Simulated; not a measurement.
# Zn4Y4, r2SCAN: a self-consistent calculation at fixed positions

Program: an electronic-structure code (development build), plane waves with its own PAW datasets. The cell is strained, with displaced atoms. It was generated, and needn't be a real material.

## Input

Lengths are in Å, energies in eV and positions fractional. Keys for the starting density, mixing and convergence are left out.

```yaml
crystal:
  lattice:
    - [7.190259, 3.550233, 0.056868]
    - [-0.039988, 7.180441, -0.074469]
    - [0.047051, -0.037235, 3.624112]
  atoms:
    - { symbol: Zn, position: [0.250581, 0.130926, 0.509662] }
    - { symbol: Zn, position: [0.248456, 0.621724, 0.510435] }
    - { symbol: Zn, position: [0.75464, 0.377902, 0.486865] }
    - { symbol: Zn, position: [0.750441, 0.883424, 0.487694] }
    - { symbol: "Y", position: [0.995944, 0.00086, 0.006076] }
    - { symbol: "Y", position: [0.007508, 0.486459, 0.998259] }
    - { symbol: "Y", position: [0.497154, 0.254057, 0.003533] }
    - { symbol: "Y", position: [0.493366, 0.7537, 0.992347] }
kpoints:
  mp_grid: { grid: [3, 3, 5], shift: [0.5, 0.0, 0.5] }
magnetization:
  spin_polarized: false
scf:
  occupations: { method: methfessel_paxton, width: 0.0193 }
  lower_state_search: "off"
hamiltonian:
  pseudopotentials: { kind: paw }
  xc: r2scan
basis:
  ecutwfc: 500
```

## Result

- Free energy: -28744.6699 eV per cell, -3593.0837 eV per atom (its zero depends on the PAW datasets)
- Energy extrapolated to zero smearing: -28744.6697 eV per cell
- Valence electrons: 92
- k-points at the start of the run: 23
- Spin: not polarised

Electrons near each atom are the smooth valence density's integral over a sphere (radii in Å: Zn 1.40, Y 1.40). The spheres may overlap, only waves up to 11 Å⁻¹ are summed, and the values aren't ionic charges.

| Atom | Electrons |
|---|---|
| Zn 1 | 11.26 |
| Zn 2 | 11.25 |
| Zn 3 | 11.24 |
| Zn 4 | 11.21 |
| Y 5 | 8.83 |
| Y 6 | 8.83 |
| Y 7 | 8.85 |
| Y 8 | 8.83 |

Long-wave Fourier components of the smooth valence density, as its integral over the cell times exp(-iG·r), in electrons:

| h k l | d, Å | Re | Im |
|---|---|---|---|
| 1 0 0 | 7.208 | 0.43 | -0.76 |
| 0 1 0 | 6.454 | -0.18 | -1.55 |
| 1 1 0 | 6.399 | -0.25 | 0.46 |
| 1 -1 0 | 4.013 | -0.22 | 1.85 |
| 2 1 0 | 3.974 | 0.34 | 0.82 |
| 0 0 1 | 3.623 | -12.1 | -0.32 |
| 2 0 0 | 3.604 | -12.3 | 0.97 |
| 1 2 0 | 3.590 | -12.2 | 2.52 |
| 1 0 1 | 3.271 | 2.24 | -0.76 |
| 0 2 0 | 3.227 | 0.90 | 1.42 |
| 1 0 -1 | 3.204 | -2.87 | -0.10 |
| 0 1 -1 | 3.200 | 0.60 | 0.37 |
| 2 2 0 | 3.200 | -1.64 | 0.58 |
| 1 1 -1 | 3.162 | 0.22 | -0.27 |

This state isn't known to be the ground state.
